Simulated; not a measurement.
# Ni4Sn2V2, PBE +U: a self-consistent calculation at fixed positions

Program: an electronic-structure code (development build), plane waves with its own PAW datasets. The cell matches entry 1522212 of the Crystallography Open Database, at 0.986 times its volume per atom.

## Input

Lengths are in Å, energies in eV and positions fractional. Keys for the starting density, mixing and convergence are left out.

```yaml
crystal:
  lattice:
    - [3.00286622, 6.00573243, 3.00286622]
    - [3.00286622, 0.0, 3.00286622]
    - [-3.00286622, 0.0, 3.00286622]
  atoms:
    - { symbol: Ni, position: [0.25, 0.25, 0.0], spin: 2, spin_axis: [0.50381, 0.12112, 0.85528] }
    - { symbol: Ni, position: [0.75, 0.25, 0.5], spin: 2, spin_axis: [0.42674, -0.90394, -0.02799] }
    - { symbol: Ni, position: [0.25, 0.75, 0.5], spin: 2, spin_axis: [0.71206, -0.51378, -0.47855] }
    - { symbol: Ni, position: [0.75, 0.75, 0.0], spin: 2, spin_axis: [0.18434, -0.65849, -0.72967] }
    - { symbol: Sn, position: [0.0, 0.0, 0.0] }
    - { symbol: Sn, position: [0.5, 0.0, 0.5] }
    - { symbol: V, position: [0.0, 0.5, 0.5], spin: 2, spin_axis: [-0.763, 0.64375, -0.05854] }
    - { symbol: V, position: [0.5, 0.5, 0.0], spin: 2, spin_axis: [-0.47174, -0.83573, -0.2811] }
kpoints:
  mp_grid: { grid: [3, 5, 4], shift: [0.0, 0.5, 0.0] }
magnetization:
  noncollinear: true
  spin_orbit: false
scf:
  occupations: { method: fermi_dirac }
hamiltonian:
  pseudopotentials: { kind: paw }
  xc: pbe
  hubbard:
    projectors: all-electron-ortho-atomic
    sites:
      - { species: Ni, l: d, u_eff: 5.18 }
      - { species: V, l: d, u_eff: 6.05 }
basis:
  ecutwfc: 420
```

## Result

- Free energy: -41216.1861 eV per cell, -5152.0233 eV per atom (its zero depends on the PAW datasets)
- Energy extrapolated to zero smearing: -41216.1326 eV per cell
- Valence electrons: 126
- k-points at the start of the run: 60
- Spin: spinor wavefunctions
- Total spin moment of the cell: about (-0.1, 0.3, 0.0) μB

Electrons near each atom are the smooth valence density's integral over a sphere (radii in Å: Ni 1.38, Sn 1.40, V 1.40). The spheres may overlap, only waves up to 11 Å⁻¹ are summed, and the values aren't ionic charges. The spin moments are the program's own, under a smooth weight round each atom that overlaps its neighbours', so an atom can show some of a neighbour's spin and they needn't add up to the total.

| Atom | Electrons | Spin moment (x, y, z), μB |
|---|---|---|
| Ni 1 | 18.04 | 0.00, 0.00, 0.00 |
| Ni 2 | 18.04 | 0.00, -0.01, 0.00 |
| Ni 3 | 18.04 | 0.00, -0.01, 0.00 |
| Ni 4 | 18.04 | 0.00, 0.00, 0.00 |
| Sn 5 | 12.67 | 0.00, -0.01, 0.00 |
| Sn 6 | 12.70 | 0.00, 0.02, 0.00 |
| V 7 | 12.20 | -0.48, 2.34, 0.35 |
| V 8 | 12.13 | 0.44, -2.15, -0.33 |

Eigenvalues of the Hubbard occupation matrices (spin and orbital together):

- Ni 1 3d: 0.88 0.89 0.90 0.90 0.92 0.93 0.93 0.94 0.94 0.94
- Ni 2 3d: 0.88 0.89 0.90 0.90 0.92 0.93 0.93 0.94 0.94 0.94
- Ni 3 3d: 0.88 0.89 0.90 0.90 0.92 0.93 0.93 0.94 0.94 0.94
- Ni 4 3d: 0.88 0.89 0.90 0.90 0.92 0.93 0.93 0.94 0.94 0.94
- V 7 3d: 0.05 0.07 0.07 0.07 0.07 0.09 0.40 0.93 0.94 0.96
- V 8 3d: 0.07 0.08 0.08 0.09 0.09 0.12 0.12 0.95 0.96 0.96

Long-wave Fourier components of the smooth valence density, as its integral over the cell times exp(-iG·r), in electrons:

| h k l | d, Å | Re | Im |
|---|---|---|---|
| 1 0 0 | 6.006 | 0.04 | 0.00 |
| 0 0 1 | 4.247 | -0.05 | 0.00 |
| 1 1 0 | 4.247 | -0.05 | 0.00 |
| 0 1 0 | 3.467 | 0.05 | 0.00 |
| 1 0 1 | 3.467 | 0.04 | 0.00 |
| 1 0 -1 | 3.467 | 0.04 | 0.00 |
| 2 1 0 | 3.467 | 0.04 | 0.00 |
| 1 1 1 | 3.003 | -22.1 | 0.00 |
| 1 1 -1 | 3.003 | -22.1 | 0.00 |
| 2 0 0 | 3.003 | -22.0 | 0.00 |
| 0 1 1 | 2.686 | 0.05 | 0.00 |
| 0 1 -1 | 2.686 | 0.05 | 0.00 |
| 2 1 1 | 2.686 | 0.05 | 0.00 |
| 2 1 -1 | 2.686 | 0.05 | 0.00 |

This state isn't known to be the ground state.
